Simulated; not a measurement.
# O8V2Fe2, PBE +U: a self-consistent calculation at fixed positions

Program: an electronic-structure code (development build), plane waves with its own PAW datasets. The cell is a known structure type with other elements put in, at an estimated volume. It was generated, and needn't be a real material.

## Input

Lengths are in Å, energies in eV and positions fractional. Keys for the starting density, mixing and convergence are left out.

```yaml
crystal:
  lattice:
    - [0.0, 4.84556529, 0.0]
    - [4.84556529, 0.0, 0.0]
    - [2.42278214, 2.42278214, -5.24389435]
  atoms:
    - { symbol: O, position: [0.235, 0.345, 0.81] }
    - { symbol: O, position: [0.095, 0.205, 0.31] }
    - { symbol: O, position: [0.955, 0.845, 0.81] }
    - { symbol: O, position: [0.595, 0.485, 0.31] }
    - { symbol: O, position: [0.515, 0.905, 0.69] }
    - { symbol: O, position: [0.655, 0.045, 0.19] }
    - { symbol: O, position: [0.795, 0.405, 0.69] }
    - { symbol: O, position: [0.155, 0.765, 0.19] }
    - { symbol: V, position: [0.5, 0.5, 0.0] }
    - { symbol: V, position: [0.25, 0.75, 0.5] }
    - { symbol: Fe, position: [0.0, 0.0, 0.0] }
    - { symbol: Fe, position: [0.75, 0.25, 0.5] }
kpoints:
  mp_grid: { grid: [4, 4, 4], shift: [0.0, 0.0, 0.0] }
magnetization:
  spin_polarized: true
scf:
  occupations: { method: fermi_dirac, width: 0.0121 }
hamiltonian:
  pseudopotentials: { kind: paw }
  xc: pbe
  hubbard:
    projectors: all-electron-ortho-atomic
    sites:
      - { species: Fe, l: d, u_eff: 5.38 }
      - { species: V, l: d, u_eff: 5.86 }
basis:
  ecutwfc: 420
```

## Result

- Free energy: -19304.4357 eV per cell, -1608.7030 eV per atom (its zero depends on the PAW datasets)
- Energy extrapolated to zero smearing: -19304.4341 eV per cell
- Valence electrons: 106
- k-points at the start of the run: 36 (the crystal's symmetry wasn't imposed)
- Spin: collinear
- Total spin moment of the cell: about 10.0 μB

Electrons near each atom are the smooth valence density's integral over a sphere (radii in Å: O 0.95, V 1.40, Fe 1.40). The spheres may overlap, only waves up to 11 Å⁻¹ are summed, and the values aren't ionic charges. The spin moments are the program's own, from other spheres that don't overlap.

| Atom | Electrons | Spin moment, μB |
|---|---|---|
| O 1 | 5.70 | -0.15 |
| O 2 | 5.70 | -0.16 |
| O 3 | 5.70 | -0.16 |
| O 4 | 5.70 | -0.15 |
| O 5 | 5.70 | -0.16 |
| O 6 | 5.70 | -0.15 |
| O 7 | 5.70 | -0.16 |
| O 8 | 5.70 | -0.15 |
| V 9 | 11.82 | 1.82 |
| V 10 | 11.82 | 1.82 |
| Fe 11 | 17.96 | 2.92 |
| Fe 12 | 17.96 | 2.92 |

Long-wave Fourier components of the smooth valence density, as the integral over the cell of the density times exp(-iG·r), in electrons:

| h k l | d, Å | Re | Im |
|---|---|---|---|
| 0 1 0 | 4.399 | 4.91 | -4.91 |
| 1 0 0 | 4.399 | 4.91 | 4.91 |
| 0 1 1 | 4.399 | 4.91 | 4.91 |
| 1 0 1 | 4.399 | 4.91 | -4.91 |
| 1 1 0 | 2.868 | 37.4 | 0.00 |
| 1 -1 1 | 2.868 | 37.4 | 0.00 |
| 1 -1 -1 | 2.868 | 37.4 | 0.00 |
| 1 1 2 | 2.868 | 37.4 | 0.00 |
| 0 1 -1 | 2.835 | 7.09 | 7.09 |
| 1 0 -1 | 2.835 | 7.09 | -7.09 |
| 0 1 2 | 2.835 | 7.09 | -7.09 |
| 1 0 2 | 2.835 | 7.09 | 7.09 |
| 0 0 2 | 2.622 | 11.8 | 0.00 |
| 0 2 1 | 2.423 | 15.5 | 0.00 |

This state isn't known to be the ground state.
